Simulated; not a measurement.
# YIn2Al2, r2SCAN: a self-consistent calculation at fixed positions

Program: an electronic-structure code (development build), plane waves with its own PAW datasets. The cell is a known structure type with other elements put in, at an estimated volume. It was generated, and needn't be a real material.

## Input

Lengths are in Å, energies in eV and positions fractional. Keys for the starting density, mixing and convergence are left out.

```yaml
crystal:
  lattice:
    - [4.475996, 0.0, 0.0]
    - [-2.237998, 3.876329, 0.0]
    - [0.0, 0.0, 7.130724]
  atoms:
    - { symbol: "Y", position: [0.0, 0.0, 0.0] }
    - { symbol: In, position: [0.3333, 0.6667, 0.2573] }
    - { symbol: In, position: [0.6667, 0.3333, 0.7427] }
    - { symbol: Al, position: [0.3333, 0.6667, 0.642] }
    - { symbol: Al, position: [0.6667, 0.3333, 0.358] }
kpoints:
  mp_grid: { grid: [5, 5, 3], shift: [0.0, 0.0, 0.5] }
magnetization:
  spin_polarized: false
scf:
  occupations: { method: fermi_dirac }
  lower_state_search: "off"
hamiltonian:
  pseudopotentials: { kind: paw }
  xc: r2scan
basis:
  ecutwfc: 500
```

## Result

- Free energy: -16164.9283 eV per cell, -3232.9857 eV per atom (its zero depends on the PAW datasets)
- Energy extrapolated to zero smearing: -16164.8880 eV per cell
- Valence electrons: 43
- k-points at the start of the run: 24
- Spin: not polarised

Electrons near each atom are the smooth valence density's integral over a sphere (radii in Å: Y 1.40, In 1.40, Al 1.40). The spheres may overlap, only waves up to 11 Å⁻¹ are summed, and the values aren't ionic charges.

| Atom | Electrons |
|---|---|
| Y 1 | 8.75 |
| In 2 | 11.75 |
| In 3 | 11.75 |
| Al 4 | 1.99 |
| Al 5 | 1.99 |

Long-wave Fourier components of the smooth valence density, as its integral over the cell times exp(-iG·r), in electrons:

| h k l | d, Å | Re | Im |
|---|---|---|---|
| 0 0 1 | 7.131 | 5.44 | 0.00 |
| 0 1 0 | 3.876 | -3.66 | 0.00 |
| 1 0 0 | 3.876 | -3.66 | 0.00 |
| 1 -1 0 | 3.876 | -3.68 | 0.00 |
| 0 0 2 | 3.565 | -11.5 | 0.00 |
| 0 1 1 | 3.406 | 20.3 | 0.00 |
| 0 1 -1 | 3.406 | -6.82 | 0.00 |
| 1 0 1 | 3.406 | -6.82 | 0.00 |
| 1 0 -1 | 3.406 | 20.3 | 0.00 |
| 1 -1 1 | 3.406 | 20.3 | 0.00 |
| 1 -1 -1 | 3.406 | -6.81 | 0.00 |
| 0 1 2 | 2.624 | 10.3 | 0.00 |
| 0 1 -2 | 2.624 | 11.8 | 0.00 |
| 1 0 2 | 2.624 | 11.8 | 0.00 |

This state isn't known to be the ground state.
